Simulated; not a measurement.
# Gd2P2Ag2, PBE: a self-consistent calculation at fixed positions

Program: an electronic-structure code (development build), plane waves with its own PAW datasets. The cell is a known structure type with other elements put in, then strained and with its atoms displaced. It was generated, and needn't be a real material.

## Input

Lengths are in Å, energies in eV and positions fractional. Keys for the starting density, mixing and convergence are left out.

```yaml
crystal:
  lattice:
    - [2.080852, 3.913691, 0.014514]
    - [-2.147871, 3.952385, -0.065493]
    - [0.157095, -0.057792, 8.306971]
  atoms:
    - { symbol: Gd, position: [0.964075, 0.03871, 0.965251] }
    - { symbol: Gd, position: [0.959576, 0.055253, 0.511213] }
    - { symbol: P, position: [0.315595, 0.33785, 0.231111] }
    - { symbol: P, position: [0.697282, 0.680665, 0.727409] }
    - { symbol: Ag, position: [0.38609, 0.277713, 0.775624] }
    - { symbol: Ag, position: [0.724145, 0.613951, 0.250094] }
kpoints:
  mp_grid: { grid: [5, 5, 2], shift: [0.0, 0.5, 0.5] }
magnetization:
  spin_polarized: true
scf:
  occupations: { method: fermi_dirac }
hamiltonian:
  pseudopotentials: { kind: paw }
  xc: pbe
basis:
  ecutwfc: 420
```

## Result

- Free energy: -35359.7940 eV per cell, -5893.2990 eV per atom (its zero depends on the PAW datasets)
- Energy extrapolated to zero smearing: -35359.6744 eV per cell
- Valence electrons: 84
- k-points at the start of the run: 25
- Spin: collinear
- Total spin moment of the cell: about 14.7 μB

Electrons near each atom are the smooth valence density's integral over a sphere (radii in Å: Gd 1.40, P 1.39, Ag 1.40). The spheres may overlap, only waves up to 11 Å⁻¹ are summed, and the values aren't ionic charges. The spin moments are the program's own, from other spheres that don't overlap.

| Atom | Electrons | Spin moment, μB |
|---|---|---|
| Gd 1 | 15.70 | 6.91 |
| Gd 2 | 15.64 | 6.94 |
| P 3 | 4.57 | -0.03 |
| P 4 | 4.65 | -0.03 |
| Ag 5 | 18.38 | 0.02 |
| Ag 6 | 18.28 | 0.00 |

Long-wave Fourier components of the smooth valence density, as its integral over the cell times exp(-iG·r), in electrons:

| h k l | d, Å | Re | Im |
|---|---|---|---|
| 0 0 1 | 8.302 | 2.43 | 4.45 |
| 0 0 2 | 4.151 | -10.6 | 6.98 |
| 1 1 0 | 3.932 | 6.13 | -0.93 |
| 0 1 0 | 3.750 | 7.46 | -11.8 |
| 1 0 0 | 3.696 | 8.54 | 10.7 |
| 1 1 -1 | 3.572 | 18.8 | 0.04 |
| 1 1 1 | 3.536 | -21.2 | 6.66 |
| 0 1 -1 | 3.469 | -19.6 | -13.1 |
| 1 0 1 | 3.411 | 15.5 | -7.02 |
| 0 1 1 | 3.368 | 18.9 | 9.83 |
| 1 0 -1 | 3.343 | -19.1 | 2.19 |
| 1 1 -2 | 2.873 | 36.6 | -2.21 |
| 0 1 -2 | 2.839 | 26.0 | -4.69 |
| 1 1 2 | 2.837 | 29.5 | 0.53 |

This state isn't known to be the ground state.
